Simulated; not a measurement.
# CdNSc3, r2SCAN: a self-consistent calculation at fixed positions

Program: an electronic-structure code (development build), plane waves with its own PAW datasets. The cell is a known structure type with other elements put in, at an estimated volume, with no exact symmetry. It was generated, and needn't be a real material.

## Input

Lengths are in Å, energies in eV and positions fractional. Keys for the starting density, mixing and convergence are left out.

```yaml
crystal:
  lattice:
    - [4.28638987, -0.00181766, -0.01029776]
    - [-0.00181766, 4.44046001, 0.06222437]
    - [-0.01029776, 0.06222437, 4.46755056]
  atoms:
    - { symbol: Cd, position: [0.996284, 0.986246, 0.001983] }
    - { symbol: "N", position: [0.480656, 0.476201, 0.517426] }
    - { symbol: Sc, position: [0.497479, 0.478669, 0.005722] }
    - { symbol: Sc, position: [0.995545, 0.493977, 0.500425] }
    - { symbol: Sc, position: [0.52754, 0.982475, 0.535176] }
kpoints:
  mp_grid: { grid: [4, 4, 4], shift: [0.5, 0.5, 0.5] }
magnetization:
  spin_polarized: false
scf:
  occupations: { method: fermi_dirac, width: 0.1123 }
  lower_state_search: "off"
hamiltonian:
  pseudopotentials: { kind: paw }
  xc: r2scan
basis:
  ecutwfc: 500
```

## Result

- Free energy: -15080.1274 eV per cell, -3016.0255 eV per atom (its zero depends on the PAW datasets)
- Energy extrapolated to zero smearing: -15080.0882 eV per cell
- Valence electrons: 58
- k-points at the start of the run: 32
- Spin: not polarised

Electrons near each atom are the smooth valence density's integral over a sphere (radii in Å: Cd 1.40, N 1.02, Sc 1.40). The spheres may overlap, only waves up to 11 Å⁻¹ are summed, and the values aren't ionic charges.

| Atom | Electrons |
|---|---|
| Cd 1 | 19.01 |
| N 2 | 5.02 |
| Sc 3 | 9.67 |
| Sc 4 | 9.79 |
| Sc 5 | 9.68 |

Long-wave Fourier components of the smooth valence density, as its integral over the cell times exp(-iG·r), in electrons:

| h k l | d, Å | Re | Im |
|---|---|---|---|
| 0 0 1 | 4.466 | 4.30 | 1.81 |
| 0 1 0 | 4.439 | 4.10 | 0.29 |
| 1 0 0 | 4.286 | 4.22 | 1.35 |
| 0 1 1 | 3.193 | 11.1 | 1.49 |
| 0 1 -1 | 3.105 | 11.2 | -0.62 |
| 1 0 -1 | 3.100 | 10.8 | 1.11 |
| 1 0 1 | 3.085 | 10.3 | -2.27 |
| 1 -1 0 | 3.085 | 11.0 | 0.15 |
| 1 1 0 | 3.082 | 10.6 | 3.40 |
| 1 -1 -1 | 2.566 | 25.1 | -1.68 |
| 1 1 1 | 2.556 | 24.8 | 0.11 |
| 1 1 -1 | 2.518 | 24.7 | 2.50 |
| 1 -1 1 | 2.511 | 23.9 | -3.92 |
| 0 0 2 | 2.233 | 26.5 | -3.19 |

This state isn't known to be the ground state.
